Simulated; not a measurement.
# Rh3Mo, r2SCAN: a self-consistent calculation at fixed positions

Program: an electronic-structure code (development build), plane waves with its own PAW datasets. The cell is a known structure type with other elements put in, at an estimated volume. It was generated, and needn't be a real material.

## Input

Lengths are in Å, energies in eV and positions fractional. Keys for the starting density, mixing and convergence are left out.

```yaml
crystal:
  lattice:
    - [3.85192, 0.0, 0.0]
    - [0.0, 3.85192, 0.0]
    - [0.0, 0.0, 3.85192]
  atoms:
    - { symbol: Rh, position: [0.0, 0.5, 0.5] }
    - { symbol: Rh, position: [0.5, 0.0, 0.5] }
    - { symbol: Rh, position: [0.5, 0.5, 0.0] }
    - { symbol: Mo, position: [0.0, 0.0, 0.0] }
kpoints:
  mp_grid: { grid: [5, 5, 5], shift: [0.0, 0.0, 0.0] }
magnetization:
  spin_polarized: false
scf:
  occupations: { method: fermi_dirac }
  lower_state_search: "off"
hamiltonian:
  pseudopotentials: { kind: paw }
  xc: r2scan
basis:
  ecutwfc: 500
```

## Result

- Free energy: -24214.2459 eV per cell, -6053.5615 eV per atom (its zero depends on the PAW datasets)
- Energy extrapolated to zero smearing: -24214.1965 eV per cell
- Valence electrons: 65
- k-points at the start of the run: 10
- Spin: not polarised

Electrons near each atom are the smooth valence density's integral over a sphere (radii in Å: Rh 1.40, Mo 1.40). The spheres may overlap, only waves up to 11 Å⁻¹ are summed, and the values aren't ionic charges.

| Atom | Electrons |
|---|---|
| Rh 1 | 16.50 |
| Rh 2 | 16.50 |
| Rh 3 | 16.50 |
| Mo 4 | 12.65 |

Long-wave Fourier components of the smooth valence density, as the integral over the cell of the density times exp(-iG·r), in electrons:

| h k l | d, Å | Re | Im |
|---|---|---|---|
| 0 0 1 | 3.852 | -3.22 | 0.00 |
| 0 1 0 | 3.852 | -3.22 | 0.00 |
| 1 0 0 | 3.852 | -3.22 | 0.00 |
| 0 1 1 | 2.724 | -2.96 | 0.00 |
| 0 1 -1 | 2.724 | -2.96 | 0.00 |
| 1 0 1 | 2.724 | -2.96 | 0.00 |
| 1 0 -1 | 2.724 | -2.96 | 0.00 |
| 1 1 0 | 2.724 | -2.96 | 0.00 |
| 1 -1 0 | 2.724 | -2.96 | 0.00 |
| 1 1 1 | 2.224 | 28.3 | 0.00 |
| 1 1 -1 | 2.224 | 28.3 | 0.00 |
| 1 -1 1 | 2.224 | 28.3 | 0.00 |
| 1 -1 -1 | 2.224 | 28.3 | 0.00 |
| 0 0 2 | 1.926 | 22.7 | 0.00 |

This state isn't known to be the ground state.
